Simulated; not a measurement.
# Hf2Fe, PBE: a self-consistent calculation at fixed positions

Program: an electronic-structure code (development build), plane waves with its own PAW datasets. The cell is disordered. It was generated, and needn't be a real material.

## Input

Lengths are in Å, energies in eV and positions fractional. Keys for the starting density, mixing and convergence are left out.

```yaml
crystal:
  lattice:
    - [3.71832, -0.716623, -0.287431]
    - [-0.3615, 3.622157, 0.411804]
    - [0.645044, -0.439629, 4.126487]
  atoms:
    - { symbol: Hf, position: [0.318021, 0.332146, 0.016836] }
    - { symbol: Hf, position: [0.743123, 0.981305, 0.664532] }
    - { symbol: Fe, position: [0.154649, 0.613941, 0.508331] }
kpoints:
  mp_grid: { grid: [5, 5, 4], shift: [0.5, 0.0, 0.5] }
magnetization:
  spin_polarized: false
scf:
  occupations: { method: fermi_dirac }
  lower_state_search: "off"
hamiltonian:
  pseudopotentials: { kind: paw }
  xc: pbe
basis:
  ecutwfc: 420
```

## Result

- Free energy: -35920.7902 eV per cell, -11973.5967 eV per atom (its zero depends on the PAW datasets)
- Energy extrapolated to zero smearing: -35920.7416 eV per cell
- Valence electrons: 68
- k-points at the start of the run: 50
- Spin: not polarised

Electrons near each atom are the smooth valence density's integral over a sphere (radii in Å: Hf 1.40, Fe 1.40). The spheres may overlap, only waves up to 11 Å⁻¹ are summed, and the values aren't ionic charges.

| Atom | Electrons |
|---|---|
| Hf 1 | 24.23 |
| Hf 2 | 24.50 |
| Fe 3 | 16.31 |

Long-wave Fourier components of the smooth valence density, as its integral over the cell times exp(-iG·r), in electrons:

| h k l | d, Å | Re | Im |
|---|---|---|---|
| 0 0 1 | 4.179 | -3.41 | 16.4 |
| 1 0 0 | 3.615 | -1.72 | -8.73 |
| 0 1 0 | 3.503 | 0.10 | -6.15 |
| 1 -1 0 | 2.990 | 7.42 | 21.8 |
| 1 0 1 | 2.877 | -28.5 | -14.3 |
| 0 1 1 | 2.713 | -11.5 | -7.79 |
| 0 1 -1 | 2.658 | -4.50 | -35.7 |
| 1 0 -1 | 2.611 | 2.46 | -14.0 |
| 1 -1 1 | 2.508 | 11.2 | -10.2 |
| 1 -1 -1 | 2.362 | 35.4 | -7.48 |
| 1 1 0 | 2.213 | -9.12 | 33.5 |
| 0 0 2 | 2.090 | 14.9 | -15.0 |
| 1 1 1 | 2.018 | -16.9 | -5.45 |
| 1 1 -1 | 1.899 | 2.37 | -3.62 |

This state isn't known to be the ground state.
